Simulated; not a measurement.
# Ni4Er2, PBEsol: a self-consistent calculation at fixed positions

Program: an electronic-structure code (development build), plane waves with its own PAW datasets. The cell is a known structure type with other elements put in, at an estimated volume. It was generated, and needn't be a real material.

## Input

Lengths are in Å, energies in eV and positions fractional. Keys for the starting density, mixing and convergence are left out.

```yaml
crystal:
  lattice:
    - [0.0, 3.638564, 3.638564]
    - [3.638564, 0.0, 3.638564]
    - [3.638564, 3.638564, 0.0]
  atoms:
    - { symbol: Ni, position: [0.625, 0.625, 0.625] }
    - { symbol: Ni, position: [0.125, 0.625, 0.625] }
    - { symbol: Ni, position: [0.625, 0.625, 0.125] }
    - { symbol: Ni, position: [0.625, 0.125, 0.625] }
    - { symbol: Er, position: [0.0, 0.0, 0.0] }
    - { symbol: Er, position: [0.25, 0.25, 0.25] }
kpoints:
  mp_grid: { grid: [4, 4, 4], shift: [0.0, 0.0, 0.0] }
magnetization:
  spin_polarized: false
scf:
  occupations: { method: gaussian, width: 0.0788 }
  lower_state_search: "off"
hamiltonian:
  pseudopotentials: { kind: paw }
  xc: pbesol
basis:
  ecutwfc: 420
```

## Result

- Free energy: -47166.2093 eV per cell, -7861.0349 eV per atom (its zero depends on the PAW datasets)
- Energy extrapolated to zero smearing: -47166.0761 eV per cell
- Valence electrons: 116
- k-points at the start of the run: 8
- Spin: not polarised

Electrons near each atom are the smooth valence density's integral over a sphere (radii in Å: Ni 1.38, Er 1.40). The spheres may overlap, only waves up to 11 Å⁻¹ are summed, and the values aren't ionic charges.

| Atom | Electrons |
|---|---|
| Ni 1 | 17.64 |
| Ni 2 | 17.64 |
| Ni 3 | 17.64 |
| Ni 4 | 17.64 |
| Er 5 | 20.16 |
| Er 6 | 20.16 |

Long-wave Fourier components of the smooth valence density, as its integral over the cell times exp(-iG·r), in electrons:

| h k l | d, Å | Re | Im |
|---|---|---|---|
| 0 1 0 | 4.202 | -4.54 | 4.54 |
| 1 0 0 | 4.202 | -4.54 | 4.54 |
| 0 0 1 | 4.202 | -4.54 | 4.54 |
| 1 1 1 | 4.202 | -4.54 | -4.54 |
| 1 -1 0 | 2.573 | 26.0 | 0.00 |
| 0 1 -1 | 2.573 | 26.0 | 0.00 |
| 1 0 -1 | 2.573 | 26.0 | 0.00 |
| 1 2 1 | 2.573 | 26.0 | 0.00 |
| 2 1 1 | 2.573 | 26.0 | 0.00 |
| 1 1 2 | 2.573 | 26.0 | 0.00 |
| 0 2 1 | 2.194 | 27.2 | 27.2 |
| 1 1 -1 | 2.194 | 27.2 | -27.2 |
| 1 2 0 | 2.194 | 27.2 | 27.2 |
| 1 -1 1 | 2.194 | 27.2 | -27.2 |

This state isn't known to be the ground state.
